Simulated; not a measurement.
# Sr2ZnI, r2SCAN with spin-orbit coupling: a self-consistent calculation at fixed positions

Program: an electronic-structure code (development build), plane waves with its own PAW datasets. The cell is a known structure type with other elements put in, at an estimated volume. It was generated, and needn't be a real material.

## Input

Lengths are in Å, energies in eV and positions fractional. Keys for the starting density, mixing and convergence are left out.

```yaml
crystal:
  lattice:
    - [4.118115, 0.0, 0.0]
    - [-2.059058, 3.566394, 0.0]
    - [0.0, -2.377593, 7.623111]
  atoms:
    - { symbol: Sr, position: [0.2277, 0.4554, 0.6831] }
    - { symbol: Sr, position: [0.7723, 0.5446, 0.3169] }
    - { symbol: Zn, position: [0.5, 0.0, 0.5] }
    - { symbol: I, position: [0.0, 0.0, 0.0] }
kpoints:
  mp_grid: { grid: [5, 5, 3], shift: [0.0, 0.0, 0.5] }
magnetization:
  noncollinear: true
  spin_orbit: true
scf:
  occupations: { method: fermi_dirac }
hamiltonian:
  pseudopotentials: { kind: paw_fr }
  xc: r2scan
basis:
  ecutwfc: 500
```

## Result

- Free energy: -17942.0639 eV per cell, -4485.5160 eV per atom (its zero depends on the PAW datasets)
- Energy extrapolated to zero smearing: -17942.0072 eV per cell
- Valence electrons: 49
- k-points at the start of the run: 24
- Spin: spinor wavefunctions, with every site's spin moment under 0.01 μB

Electrons near each atom are the smooth valence density's integral over a sphere (radii in Å: Sr 1.40, Zn 1.40, I 1.40). The spheres may overlap, only waves up to 11 Å⁻¹ are summed, and the values aren't ionic charges.

| Atom | Electrons |
|---|---|
| Sr 1 | 8.18 |
| Sr 2 | 8.18 |
| Zn 3 | 11.56 |
| I 4 | 15.19 |

Long-wave Fourier components of the smooth valence density, as its integral over the cell times exp(-iG·r), in electrons:

| h k l | d, Å | Re | Im |
|---|---|---|---|
| 0 0 1 | 7.623 | -2.86 | 0.00 |
| 0 0 2 | 3.812 | 13.9 | 0.00 |
| 0 1 -1 | 3.524 | 3.84 | 0.00 |
| 1 0 0 | 3.524 | 3.84 | 0.00 |
| 1 -1 0 | 3.524 | 3.84 | 0.00 |
| 0 1 0 | 3.405 | 10.1 | 0.00 |
| 1 0 -1 | 3.405 | 10.1 | 0.00 |
| 1 -1 1 | 3.405 | 10.1 | 0.00 |
| 0 1 -2 | 3.026 | 26.6 | 0.00 |
| 1 0 1 | 3.026 | 26.6 | 0.00 |
| 1 -1 -1 | 3.026 | 26.6 | 0.00 |
| 0 1 1 | 2.812 | 6.88 | 0.00 |
| 1 0 -2 | 2.812 | 6.88 | 0.00 |
| 1 -1 2 | 2.812 | 6.88 | 0.00 |

A later search on this cell and these settings reached a state 1.1 meV per atom lower, so the state above isn't the ground state.
